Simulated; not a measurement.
# CoO6W2Sr4, a composed functional: a self-consistent calculation at fixed positions

Program: an electronic-structure code (development build), plane waves with its own PAW datasets. The system is an isolated atom, molecule or cluster in a periodic box.

## Input

Lengths are in Å, energies in eV and positions fractional. Keys for the starting density, mixing and convergence are left out.

```yaml
crystal:
  lattice:
    - [17.991639, 0.0, 0.0]
    - [0.0, 17.991639, 0.0]
    - [0.0, 0.0, 17.991639]
  atoms:
    - { symbol: Co, position: [0.5, 0.5, 0.5], spin: 3 }
    - { symbol: O, position: [0.5, 0.5, 0.604778255] }
    - { symbol: W, position: [0.5, 0.5, 0.709556509], spin: 1 }
    - { symbol: O, position: [0.395221745, 0.5, 0.709556509] }
    - { symbol: O, position: [0.604778255, 0.5, 0.709556509] }
    - { symbol: O, position: [0.5, 0.604778255, 0.709556509] }
    - { symbol: Sr, position: [0.604778255, 0.604778255, 0.604778255] }
    - { symbol: O, position: [0.5, 0.395221745, 0.709556509] }
    - { symbol: Sr, position: [0.395221745, 0.604778255, 0.604778255] }
    - { symbol: Sr, position: [0.604778255, 0.395221745, 0.604778255] }
    - { symbol: Sr, position: [0.395221745, 0.395221745, 0.604778255] }
    - { symbol: W, position: [0.290443491, 0.5, 0.5], spin: 1 }
    - { symbol: O, position: [0.395221745, 0.5, 0.5] }
kpoints:
  mp_grid: { grid: [1, 1, 1], shift: [0.0, 0.0, 0.0] }
magnetization:
  spin_polarized: true
scf:
  occupations: { method: fermi_dirac }
hamiltonian:
  pseudopotentials: { kind: paw }
  xc: { exchange: { b88: 0.3, pbe: 0.7 }, correlation: pbe }
basis:
  ecutwfc: 420
```

## Result

- Free energy: -43514.2868 eV per cell, -3347.2528 eV per atom (its zero depends on the PAW datasets)
- Energy extrapolated to zero smearing: -43514.1623 eV per cell
- Valence electrons: 121
- k-points at the start of the run: 1
- Spin: collinear
- Total spin moment of the cell: about 4.7 μB

Electrons near each atom are the smooth valence density's integral over a sphere (radii in Å: Co 1.39, O 0.95, W 1.40, Sr 1.40). The spheres may overlap, only waves up to 11 Å⁻¹ are summed, and the values aren't ionic charges. The spin moments are the program's own, from other spheres that don't overlap.

| Atom | Electrons | Spin moment, μB |
|---|---|---|
| Co 1 | 16.67 | 1.48 |
| O 2 | 5.80 | 0.02 |
| W 3 | 13.60 | 0.00 |
| O 4 | 5.67 | -0.01 |
| O 5 | 5.67 | 0.00 |
| O 6 | 5.68 | -0.01 |
| Sr 7 | 7.98 | -0.03 |
| O 8 | 5.68 | -0.01 |
| Sr 9 | 8.01 | -0.01 |
| Sr 10 | 7.98 | -0.03 |
| Sr 11 | 8.01 | -0.01 |
| W 12 | 12.35 | 1.17 |
| O 13 | 5.71 | 0.05 |

Long-wave Fourier components of the smooth valence density, as its integral over the cell times exp(-iG·r), in electrons:

| h k l | d, Å | Re | Im |
|---|---|---|---|
| 0 0 1 | 17.992 | -81.0 | 63.6 |
| 0 1 0 | 17.992 | -109 | 0.00 |
| 1 0 0 | 17.992 | -96.8 | -17.0 |
| 0 1 1 | 12.722 | 73.0 | -55.4 |
| 0 1 -1 | 12.722 | 73.0 | 55.4 |
| 1 0 1 | 12.722 | 61.5 | -38.6 |
| 1 0 -1 | 12.722 | 61.5 | 72.1 |
| 1 1 0 | 12.722 | 86.6 | 16.7 |
| 1 -1 0 | 12.722 | 86.6 | 16.7 |
| 1 1 1 | 10.387 | -55.3 | 32.0 |
| 1 1 -1 | 10.387 | -55.2 | -64.8 |
| 1 -1 1 | 10.387 | -55.3 | 32.0 |
| 1 -1 -1 | 10.387 | -55.2 | -64.8 |
| 0 0 2 | 8.996 | 13.5 | -56.9 |

A later search on this cell and these settings reached a state 11 meV per atom lower, so the state above isn't the ground state.
